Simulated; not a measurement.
# AgSb2F12, a composed functional: a self-consistent calculation at fixed positions

Program: an electronic-structure code (development build), plane waves with its own PAW datasets. The cell is strained, with displaced atoms. It was generated, and needn't be a real material.

## Input

Lengths are in Å, energies in eV and positions fractional. Keys for the starting density, mixing and convergence are left out.

```yaml
crystal:
  lattice:
    - [5.238579, 0.094164, -0.042053]
    - [2.381249, 4.971119, -0.017762]
    - [0.123932, 2.291652, 8.169573]
  atoms:
    - { symbol: Ag, position: [0.502201, 0.499798, 0.498768] }
    - { symbol: Sb, position: [0.737428, 0.013123, 0.233485] }
    - { symbol: Sb, position: [0.271881, 0.984782, 0.768061] }
    - { symbol: F, position: [0.351582, 0.224727, 0.22769] }
    - { symbol: F, position: [0.654235, 0.775593, 0.775934] }
    - { symbol: F, position: [0.774821, 0.222806, 0.372038] }
    - { symbol: F, position: [0.220527, 0.774041, 0.629913] }
    - { symbol: F, position: [0.700541, 0.76851, 0.137608] }
    - { symbol: F, position: [0.315613, 0.221431, 0.86519] }
    - { symbol: F, position: [0.794304, 0.250443, 0.057714] }
    - { symbol: F, position: [0.205255, 0.75292, 0.937045] }
    - { symbol: F, position: [0.693029, 0.76995, 0.433869] }
    - { symbol: F, position: [0.305407, 0.226675, 0.569773] }
    - { symbol: F, position: [0.113422, 0.799253, 0.28923] }
    - { symbol: F, position: [0.888061, 0.197597, 0.710336] }
kpoints:
  mp_grid: { grid: [4, 4, 3], shift: [0.0, 0.5, 0.5] }
magnetization:
  spin_polarized: false
scf:
  occupations: { method: gaussian, width: 0.0228 }
  lower_state_search: "off"
hamiltonian:
  pseudopotentials: { kind: paw }
  xc: { exchange: r2scan, correlation: pbe }
basis:
  ecutwfc: 500
```

## Result

- Free energy: -30316.7537 eV per cell, -2021.1169 eV per atom (its zero depends on the PAW datasets)
- Energy extrapolated to zero smearing: -30316.7536 eV per cell
- Valence electrons: 133
- k-points at the start of the run: 24
- Spin: not polarised

Electrons near each atom are the smooth valence density's integral over a sphere (radii in Å: Ag 1.40, Sb 1.40, F 0.96). The spheres may overlap, only waves up to 11 Å⁻¹ are summed, and the values aren't ionic charges.

| Atom | Electrons |
|---|---|
| Ag 1 | 17.86 |
| Sb 2 | 14.86 |
| Sb 3 | 14.93 |
| F 4 | 6.82 |
| F 5 | 6.83 |
| F 6 | 6.81 |
| F 7 | 6.79 |
| F 8 | 6.82 |
| F 9 | 6.83 |
| F 10 | 6.79 |
| F 11 | 6.81 |
| F 12 | 6.79 |
| F 13 | 6.80 |
| F 14 | 6.87 |
| F 15 | 6.85 |

Long-wave Fourier components of the smooth valence density, as the integral over the cell of the density times exp(-iG·r), in electrons:

| h k l | d, Å | Re | Im |
|---|---|---|---|
| 0 0 1 | 8.170 | -16.0 | 0.17 |
| 0 1 0 | 4.744 | 18.6 | 0.26 |
| 0 1 1 | 4.690 | 13.8 | 0.59 |
| 1 0 0 | 4.653 | -18.8 | 0.62 |
| 1 1 0 | 4.518 | 14.4 | 0.34 |
| 1 0 -1 | 4.258 | -16.0 | 0.37 |
| 1 1 1 | 4.225 | 14.8 | -0.34 |
| 0 0 2 | 4.085 | -13.7 | 0.80 |
| 1 0 1 | 3.858 | 42.4 | -0.60 |
| 1 1 -1 | 3.729 | -39.7 | 0.48 |
| 0 1 -1 | 3.692 | 15.6 | -0.50 |
| 0 1 2 | 3.616 | -40.3 | -0.10 |
| 1 1 2 | 3.279 | 16.5 | -0.47 |
| 1 0 -2 | 3.260 | -15.9 | 1.50 |

This state isn't known to be the ground state.
